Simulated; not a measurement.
# S6P2Ag2, PBE: a self-consistent calculation at fixed positions

Program: an electronic-structure code (development build), plane waves with its own PAW datasets. The cell matches entry 2105351 of the Crystallography Open Database, at 1.031 times its volume per atom.

## Input

Lengths are in Å, energies in eV and positions fractional. Keys for the starting density, mixing and convergence are left out.

```yaml
crystal:
  lattice:
    - [5.662002, 3.534584, 0.0]
    - [5.662002, -3.534584, 0.0]
    - [1.585734, -3.534584, -5.441755]
  atoms:
    - { symbol: S, position: [0.1818, 0.1349, 0.0469] }
    - { symbol: S, position: [0.8182, 0.8651, 0.9531] }
    - { symbol: P, position: [0.3455, 0.937, 0.4085] }
    - { symbol: P, position: [0.6545, 0.063, 0.5915] }
    - { symbol: S, position: [0.279, 0.221, 0.5] }
    - { symbol: S, position: [0.721, 0.779, 0.5] }
    - { symbol: S, position: [0.2905, 0.6485, 0.642] }
    - { symbol: S, position: [0.7095, 0.3515, 0.358] }
    - { symbol: Ag, position: [0.2715, 0.7285, 0.0] }
    - { symbol: Ag, position: [0.7285, 0.2715, 0.0] }
kpoints:
  mp_grid: { grid: [3, 4, 4], shift: [0.5, 0.0, 0.5] }
magnetization:
  spin_polarized: false
scf:
  occupations: { method: fermi_dirac }
  lower_state_search: "off"
hamiltonian:
  pseudopotentials: { kind: paw }
  xc: pbe
basis:
  ecutwfc: 420
```

## Result

- Free energy: -22106.3425 eV per cell, -2210.6343 eV per atom (its zero depends on the PAW datasets)
- Energy extrapolated to zero smearing: -22106.3422 eV per cell
- Valence electrons: 84
- k-points at the start of the run: 24
- Spin: not polarised

Electrons near each atom are the smooth valence density's integral over a sphere (radii in Å: S 1.32, P 1.39, Ag 1.40). The spheres may overlap, only waves up to 11 Å⁻¹ are summed, and the values aren't ionic charges.

| Atom | Electrons |
|---|---|
| S 1 | 5.44 |
| S 2 | 5.44 |
| P 3 | 5.46 |
| P 4 | 5.46 |
| S 5 | 5.45 |
| S 6 | 5.45 |
| S 7 | 5.42 |
| S 8 | 5.42 |
| Ag 9 | 17.91 |
| Ag 10 | 17.91 |

Long-wave Fourier components of the smooth valence density, as the integral over the cell of the density times exp(-iG·r), in electrons:

| h k l | d, Å | Re | Im |
|---|---|---|---|
| 0 1 1 | 5.574 | -8.68 | 0.00 |
| 1 0 0 | 5.574 | -8.68 | 0.00 |
| 0 0 1 | 5.442 | 21.2 | 0.00 |
| 1 1 0 | 5.436 | 27.3 | 0.00 |
| 0 1 0 | 4.900 | 3.87 | 0.00 |
| 1 0 -1 | 4.900 | 3.87 | 0.00 |
| 1 1 1 | 4.532 | 24.6 | 0.00 |
| 1 -1 -1 | 3.535 | -15.5 | 0.00 |
| 1 1 -1 | 3.400 | 33.7 | 0.00 |
| 1 0 1 | 3.328 | 3.83 | 0.00 |
| 0 1 2 | 3.328 | 3.83 | 0.00 |
| 1 2 1 | 3.326 | -10.6 | 0.00 |
| 2 1 0 | 3.326 | -10.6 | 0.00 |
| 1 -1 0 | 2.964 | -20.6 | 0.00 |

This state isn't known to be the ground state.
